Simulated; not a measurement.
# Be4Li4Si4, a composed functional: a self-consistent calculation at fixed positions

Program: an electronic-structure code (development build), plane waves with its own PAW datasets. The cell is disordered. It was generated, and needn't be a real material.

## Input

Lengths are in Å, energies in eV and positions fractional. Keys for the starting density, mixing and convergence are left out.

```yaml
crystal:
  lattice:
    - [6.36043, -0.272288, 0.203728]
    - [-0.690111, 5.528783, -0.007412]
    - [-1.195336, -0.627052, 4.765278]
  atoms:
    - { symbol: Be, position: [0.559979, 0.856075, 0.684757] }
    - { symbol: Be, position: [0.738549, 0.990584, 0.371006] }
    - { symbol: Be, position: [0.528508, 0.618317, 0.285514] }
    - { symbol: Be, position: [0.399476, 0.317482, 0.535737] }
    - { symbol: Li, position: [0.210834, 0.62124, 0.7179] }
    - { symbol: Li, position: [0.941781, 0.535348, 0.218182] }
    - { symbol: Li, position: [0.923567, 0.944954, 0.989097] }
    - { symbol: Li, position: [0.783566, 0.511858, 0.674006] }
    - { symbol: Si, position: [0.341886, 0.932611, 0.156031] }
    - { symbol: Si, position: [0.110836, 0.993113, 0.501363] }
    - { symbol: Si, position: [0.227715, 0.317419, 0.067455] }
    - { symbol: Si, position: [0.60061, 0.227908, 0.965296] }
kpoints:
  mp_grid: { grid: [3, 4, 4], shift: [0.0, 0.5, 0.0] }
magnetization:
  spin_polarized: false
scf:
  occupations: { method: fermi_dirac, width: 0.044 }
  lower_state_search: "off"
hamiltonian:
  pseudopotentials: { kind: paw }
  xc: { exchange: { rpw86: 0.44, b88: 0.56 }, correlation: pbe }
basis:
  ecutwfc: 420
```

## Result

- Free energy: -3763.7015 eV per cell, -313.6418 eV per atom (its zero depends on the PAW datasets)
- Energy extrapolated to zero smearing: -3763.6892 eV per cell
- Valence electrons: 36
- k-points at the start of the run: 24
- Spin: not polarised

Electrons near each atom are the smooth valence density's integral over a sphere (radii in Å: Be 1.31, Li 1.40, Si 1.40). The spheres may overlap, only waves up to 11 Å⁻¹ are summed, and the values aren't ionic charges.

| Atom | Electrons |
|---|---|
| Be 1 | 1.74 |
| Be 2 | 1.80 |
| Be 3 | 1.94 |
| Be 4 | 1.90 |
| Li 5 | 2.96 |
| Li 6 | 2.81 |
| Li 7 | 3.00 |
| Li 8 | 2.79 |
| Si 9 | 3.43 |
| Si 10 | 3.27 |
| Si 11 | 3.35 |
| Si 12 | 3.32 |

Long-wave Fourier components of the smooth valence density, as its integral over the cell times exp(-iG·r), in electrons:

| h k l | d, Å | Re | Im |
|---|---|---|---|
| 1 0 0 | 6.120 | 0.30 | -2.01 |
| 0 1 0 | 5.443 | 0.86 | 0.18 |
| 0 0 1 | 4.803 | 1.99 | -0.98 |
| 1 -1 0 | 4.518 | 0.03 | -2.83 |
| 1 0 -1 | 4.274 | 0.92 | 0.52 |
| 0 1 -1 | 3.872 | 1.76 | -0.49 |
| 1 1 0 | 3.729 | -0.27 | 0.90 |
| 1 0 1 | 3.422 | -0.01 | -0.48 |
| 1 -1 -1 | 3.382 | -0.29 | 0.99 |
| 0 1 1 | 3.381 | 0.65 | -3.25 |
| 1 1 -1 | 3.341 | 1.09 | 0.23 |
| 1 -1 1 | 3.206 | -0.28 | -0.06 |
| 2 0 0 | 3.060 | -1.40 | 0.98 |
| 2 -1 0 | 2.916 | 2.88 | -0.59 |

This state isn't known to be the ground state.
